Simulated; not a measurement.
# Hf2H6, PBEsol: a self-consistent calculation at fixed positions

Program: an electronic-structure code (development build), plane waves with its own PAW datasets. The cell is a known structure type with other elements put in, at an estimated volume. It was generated, and needn't be a real material.

## Input

Lengths are in Å, energies in eV and positions fractional. Keys for the starting density, mixing and convergence are left out.

```yaml
crystal:
  lattice:
    - [2.360918, 4.089227, 0.0]
    - [-2.360918, 4.089227, 0.0]
    - [0.0, -2.726151, 4.182504]
  atoms:
    - { symbol: Hf, position: [0.0, 0.0, 0.0] }
    - { symbol: Hf, position: [0.5, 0.5, 0.5] }
    - { symbol: H, position: [0.878, 0.622, 0.75] }
    - { symbol: H, position: [0.25, 0.878, 0.75] }
    - { symbol: H, position: [0.622, 0.25, 0.75] }
    - { symbol: H, position: [0.122, 0.378, 0.25] }
    - { symbol: H, position: [0.75, 0.122, 0.25] }
    - { symbol: H, position: [0.378, 0.75, 0.25] }
kpoints:
  mp_grid: { grid: [5, 5, 4], shift: [0.0, 0.0, 0.5] }
magnetization:
  spin_polarized: false
scf:
  occupations: { method: gaussian, width: 0.0868 }
  lower_state_search: "off"
hamiltonian:
  pseudopotentials: { kind: paw }
  xc: pbesol
basis:
  ecutwfc: 420
```

## Result

- Free energy: -31288.7603 eV per cell, -3911.0950 eV per atom (its zero depends on the PAW datasets)
- Energy extrapolated to zero smearing: -31288.7565 eV per cell
- Valence electrons: 58
- k-points at the start of the run: 30
- Spin: not polarised

Electrons near each atom are the smooth valence density's integral over a sphere (radii in Å: Hf 1.40, H 0.66). The spheres may overlap, only waves up to 11 Å⁻¹ are summed, and the values aren't ionic charges.

| Atom | Electrons |
|---|---|
| Hf 1 | 24.20 |
| Hf 2 | 24.20 |
| H 3 | 0.77 |
| H 4 | 0.77 |
| H 5 | 0.77 |
| H 6 | 0.77 |
| H 7 | 0.77 |
| H 8 | 0.77 |

Long-wave Fourier components of the smooth valence density, as its integral over the cell times exp(-iG·r), in electrons:

| h k l | d, Å | Re | Im |
|---|---|---|---|
| 1 1 0 | 3.426 | 38.1 | 0.00 |
| 0 1 -1 | 3.426 | 38.1 | 0.00 |
| 1 0 -1 | 3.426 | 38.1 | 0.00 |
| 1 0 1 | 2.489 | 29.7 | 0.00 |
| 0 1 1 | 2.489 | 29.7 | 0.00 |
| 1 1 -2 | 2.489 | 29.7 | 0.00 |
| 2 1 -1 | 2.361 | 27.2 | 0.00 |
| 1 2 -1 | 2.361 | 27.2 | 0.00 |
| 1 -1 0 | 2.361 | 27.2 | 0.00 |
| 0 0 2 | 2.091 | 22.3 | 0.00 |
| 2 1 0 | 2.056 | -2.59 | 0.00 |
| 1 2 0 | 2.056 | 2.59 | 0.00 |
| 1 2 -2 | 2.056 | -2.59 | 0.00 |
| 1 -1 1 | 2.056 | 2.59 | 0.00 |

This state isn't known to be the ground state.
